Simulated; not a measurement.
# Sn4Sr4, r2SCAN with spin-orbit coupling: a self-consistent calculation at fixed positions

Program: an electronic-structure code (development build), plane waves with its own PAW datasets. The cell is a known structure type with other elements put in, at an estimated volume. It was generated, and needn't be a real material.

## Input

Lengths are in Å, energies in eV and positions fractional. Keys for the starting density, mixing and convergence are left out.

```yaml
crystal:
  lattice:
    - [5.982094, 0.0, 0.0]
    - [0.0, 5.982094, 0.0]
    - [0.0, 0.0, 5.982094]
  atoms:
    - { symbol: Sn, position: [0.845, 0.845, 0.845] }
    - { symbol: Sn, position: [0.655, 0.155, 0.345] }
    - { symbol: Sn, position: [0.345, 0.655, 0.155] }
    - { symbol: Sn, position: [0.155, 0.345, 0.655] }
    - { symbol: Sr, position: [0.155, 0.155, 0.155] }
    - { symbol: Sr, position: [0.345, 0.845, 0.655] }
    - { symbol: Sr, position: [0.655, 0.345, 0.845] }
    - { symbol: Sr, position: [0.845, 0.655, 0.345] }
kpoints:
  mp_grid: { grid: [3, 3, 3], shift: [0.5, 0.5, 0.5] }
magnetization:
  noncollinear: true
  spin_orbit: true
scf:
  occupations: { method: cold, width: 0.0254 }
hamiltonian:
  pseudopotentials: { kind: paw_fr }
  xc: r2scan
basis:
  ecutwfc: 500
```

## Result

- Free energy: -38317.9606 eV per cell, -4789.7451 eV per atom (its zero depends on the PAW datasets)
- Energy extrapolated to zero smearing: -38317.9606 eV per cell
- Valence electrons: 96
- k-points at the start of the run: 4
- Spin: spinor wavefunctions, with every site's spin moment under 0.01 μB

Electrons near each atom are the smooth valence density's integral over a sphere (radii in Å: Sn 1.40, Sr 1.40). The spheres may overlap, only waves up to 11 Å⁻¹ are summed, and the values aren't ionic charges.

| Atom | Electrons |
|---|---|
| Sn 1 | 12.38 |
| Sn 2 | 12.38 |
| Sn 3 | 12.38 |
| Sn 4 | 12.38 |
| Sr 5 | 8.20 |
| Sr 6 | 8.20 |
| Sr 7 | 8.20 |
| Sr 8 | 8.20 |

Long-wave Fourier components of the smooth valence density, as the integral over the cell of the density times exp(-iG·r), in electrons:

| h k l | d, Å | Re | Im |
|---|---|---|---|
| 0 1 1 | 4.230 | 0.00 | 7.54 |
| 0 1 -1 | 4.230 | 0.00 | 7.54 |
| 1 0 1 | 4.230 | 0.00 | 7.54 |
| 1 0 -1 | 4.230 | 0.00 | -7.54 |
| 1 1 0 | 4.230 | 0.00 | 7.54 |
| 1 -1 0 | 4.230 | 0.00 | 7.54 |
| 1 1 1 | 3.454 | 10.6 | -8.64 |
| 1 1 -1 | 3.454 | 10.6 | 8.64 |
| 1 -1 1 | 3.454 | 10.6 | 8.64 |
| 1 -1 -1 | 3.454 | 10.6 | -8.64 |
| 0 0 2 | 2.991 | -18.8 | 0.00 |
| 0 2 0 | 2.991 | -18.8 | 0.00 |
| 2 0 0 | 2.991 | -18.8 | 0.00 |
| 0 1 2 | 2.675 | 0.00 | 6.74 |

This state isn't known to be the ground state.
